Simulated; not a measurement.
# CaLaSe2, r2SCAN: a self-consistent calculation at fixed positions

Program: an electronic-structure code (development build), plane waves with its own PAW datasets. The cell is a known structure type with other elements put in, at an estimated volume. It was generated, and needn't be a real material.

## Input

Lengths are in Å, energies in eV and positions fractional. Keys for the starting density, mixing and convergence are left out.

```yaml
crystal:
  lattice:
    - [4.026275, 0.0, 0.0]
    - [-2.013137, 3.486863, 0.0]
    - [-2.013137, 1.162288, 6.786634]
  atoms:
    - { symbol: Ca, position: [0.0, 0.0, 0.0] }
    - { symbol: La, position: [0.5, 0.5, 0.5] }
    - { symbol: Se, position: [0.24, 0.76, 0.72] }
    - { symbol: Se, position: [0.76, 0.24, 0.28] }
kpoints:
  mp_grid: { grid: [5, 5, 3], shift: [0.0, 0.0, 0.0] }
magnetization:
  spin_polarized: false
scf:
  occupations: { method: tetrahedron }
  lower_state_search: "off"
hamiltonian:
  pseudopotentials: { kind: paw }
  xc: r2scan
basis:
  ecutwfc: 500
```

## Result

- Free energy: -19050.0453 eV per cell, -4762.5113 eV per atom (its zero depends on the PAW datasets)
- Valence electrons: 53
- k-points at the start of the run: 24
- Spin: not polarised

Electrons near each atom are the smooth valence density's integral over a sphere (radii in Å: Ca 1.40, La 1.40, Se 1.40). The spheres may overlap, only waves up to 11 Å⁻¹ are summed, and the values aren't ionic charges.

| Atom | Electrons |
|---|---|
| Ca 1 | 8.40 |
| La 2 | 8.47 |
| Se 3 | 15.37 |
| Se 4 | 15.37 |

Long-wave Fourier components of the smooth valence density, as its integral over the cell times exp(-iG·r), in electrons:

| h k l | d, Å | Re | Im |
|---|---|---|---|
| 0 0 1 | 6.787 | -5.71 | 0.00 |
| 1 -1 -1 | 3.437 | 2.73 | 0.00 |
| 0 1 0 | 3.437 | 2.73 | 0.00 |
| 1 0 0 | 3.437 | 2.73 | 0.00 |
| 0 0 2 | 3.393 | -10.9 | 0.00 |
| 1 0 -1 | 3.299 | -12.3 | 0.00 |
| 1 -1 0 | 3.299 | -12.3 | 0.00 |
| 0 1 1 | 3.299 | -12.3 | 0.00 |
| 0 1 -1 | 2.877 | 29.8 | 0.00 |
| 1 0 1 | 2.877 | 29.8 | 0.00 |
| 1 -1 -2 | 2.877 | 29.8 | 0.00 |
| 0 1 2 | 2.648 | 8.04 | 0.00 |
| 1 0 -2 | 2.648 | 8.04 | 0.00 |
| 1 -1 1 | 2.648 | 8.04 | 0.00 |

This state isn't known to be the ground state.
